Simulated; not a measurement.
# PdCoO2, PBE: a self-consistent calculation at fixed positions

Program: an electronic-structure code (development build), plane waves with its own PAW datasets. The cell is strained, with displaced atoms. It was generated, and needn't be a real material.

## Input

Lengths are in Å, energies in eV and positions fractional. Keys for the starting density, mixing and convergence are left out.

```yaml
crystal:
  lattice:
    - [1.454552, 2.514138, 0.002027]
    - [-1.454337, 2.514014, -0.000301]
    - [0.004805, -1.673963, 6.086782]
  atoms:
    - { symbol: Pd, position: [0.026184, 0.951551, 0.994153] }
    - { symbol: Co, position: [0.557575, 0.439285, 0.508791] }
    - { symbol: O, position: [0.048451, 0.206864, 0.348086] }
    - { symbol: O, position: [0.861987, 0.942106, 0.684899] }
kpoints:
  mp_grid: { grid: [7, 7, 3], shift: [0.0, 0.0, 0.5] }
magnetization:
  spin_polarized: false
scf:
  occupations: { method: methfessel_paxton, width: 0.2335 }
  lower_state_search: "off"
hamiltonian:
  pseudopotentials: { kind: paw }
  xc: pbe
basis:
  ecutwfc: 420
```

## Result

- Free energy: -13230.7369 eV per cell, -3307.6842 eV per atom (its zero depends on the PAW datasets)
- Energy extrapolated to zero smearing: -13230.7326 eV per cell
- Valence electrons: 47
- k-points at the start of the run: 74
- Spin: not polarised

Electrons near each atom are the smooth valence density's integral over a sphere (radii in Å: Pd 1.40, Co 1.39, O 0.95). The spheres may overlap, only waves up to 11 Å⁻¹ are summed, and the values aren't ionic charges.

| Atom | Electrons |
|---|---|
| Pd 1 | 17.35 |
| Co 2 | 17.92 |
| O 3 | 5.71 |
| O 4 | 5.74 |

Long-wave Fourier components of the smooth valence density, as its integral over the cell times exp(-iG·r), in electrons:

| h k l | d, Å | Re | Im |
|---|---|---|---|
| 0 0 1 | 6.087 | -4.94 | 2.00 |
| 0 0 2 | 3.044 | 19.8 | 0.44 |
| 1 0 0 | 2.495 | 5.21 | 4.19 |
| 0 1 0 | 2.494 | 3.48 | -3.61 |
| 1 1 -1 | 2.490 | 4.42 | -0.35 |
| 0 1 -1 | 2.428 | 21.3 | 6.33 |
| 1 0 -1 | 2.426 | 20.3 | -5.02 |
| 1 1 0 | 2.424 | 21.5 | 1.32 |
| 1 0 1 | 2.207 | 12.0 | -6.38 |
| 0 1 1 | 2.204 | 12.2 | 9.75 |
| 1 1 -2 | 2.202 | 12.5 | 1.78 |
| 0 1 -2 | 2.074 | -6.97 | -1.30 |
| 1 1 1 | 2.072 | -7.73 | 3.40 |
| 1 0 -2 | 2.071 | -6.95 | -2.06 |

This state isn't known to be the ground state.
